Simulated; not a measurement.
# Ni4Os6, r2SCANh: a self-consistent calculation at fixed positions

Program: an electronic-structure code (development build), plane waves with its own PAW datasets. The cell is a known structure type with other elements put in, at an estimated volume. It was generated, and needn't be a real material.

## Input

Lengths are in Å, energies in eV and positions fractional. Keys for the starting density, mixing and convergence are left out.

```yaml
crystal:
  lattice:
    - [2.879376, 4.987222, 0.0]
    - [-2.879376, 4.987222, 0.0]
    - [0.0, -3.324814, 5.230139]
  atoms:
    - { symbol: Ni, position: [0.3554, 0.3554, 0.0662] }
    - { symbol: Ni, position: [0.1446, 0.1446, 0.4338] }
    - { symbol: Ni, position: [0.6446, 0.6446, 0.9338] }
    - { symbol: Ni, position: [0.8554, 0.8554, 0.5662] }
    - { symbol: Os, position: [0.5543, 0.9457, 0.75] }
    - { symbol: Os, position: [0.25, 0.5543, 0.75] }
    - { symbol: Os, position: [0.9457, 0.25, 0.75] }
    - { symbol: Os, position: [0.4457, 0.0543, 0.25] }
    - { symbol: Os, position: [0.75, 0.4457, 0.25] }
    - { symbol: Os, position: [0.0543, 0.75, 0.25] }
kpoints:
  mp_grid: { grid: [2, 2, 2], shift: [0, 0, 0] }
magnetization:
  spin_polarized: false
scf:
  occupations: { method: fermi_dirac }
hamiltonian:
  pseudopotentials: { kind: paw }
  xc: r2scanh
basis:
  ecutwfc: 500
```

## Result

The hybrid ran on the mesh above. Its free energy and density were then corrected to a 4×4×4 mesh, by adding the change that an r2SCAN run showed between the two meshes.

- Free energy: -91734.3470 eV per cell, -9173.4347 eV per atom (its zero depends on the PAW datasets)
- Valence electrons: 168
- k-points at the start of the run: 4
- Spin: not polarised

Electrons near each atom are the smooth valence density's integral over a sphere (radii in Å: Ni 1.38, Os 1.40). The spheres may overlap, only waves up to 11 Å⁻¹ are summed, and the values aren't ionic charges.

| Atom | Electrons |
|---|---|
| Ni 1 | 18.98 |
| Ni 2 | 18.98 |
| Ni 3 | 18.98 |
| Ni 4 | 18.98 |
| Os 5 | 14.85 |
| Os 6 | 14.85 |
| Os 7 | 14.85 |
| Os 8 | 14.85 |
| Os 9 | 14.85 |
| Os 10 | 14.85 |

Long-wave Fourier components of the smooth valence density, as its integral over the cell times exp(-iG·r), in electrons:

| h k l | d, Å | Re | Im |
|---|---|---|---|
| 1 1 0 | 4.209 | -22.8 | 0.00 |
| 0 1 -1 | 4.209 | -22.8 | 0.00 |
| 1 0 -1 | 4.209 | -22.8 | 0.00 |
| 0 1 1 | 3.083 | -42.4 | 0.00 |
| 1 0 1 | 3.083 | -42.4 | 0.00 |
| 1 1 -2 | 3.083 | -42.4 | 0.00 |
| 1 2 -1 | 2.879 | 28.4 | 0.00 |
| 2 1 -1 | 2.879 | 28.4 | 0.00 |
| 1 -1 0 | 2.879 | 28.4 | 0.00 |
| 0 0 2 | 2.615 | -12.0 | 0.00 |
| 1 2 0 | 2.522 | -37.0 | 0.00 |
| 1 2 -2 | 2.522 | 37.0 | 0.00 |
| 2 1 0 | 2.522 | 37.0 | 0.00 |
| 2 1 -2 | 2.522 | -37.0 | 0.00 |

This state isn't known to be the ground state.
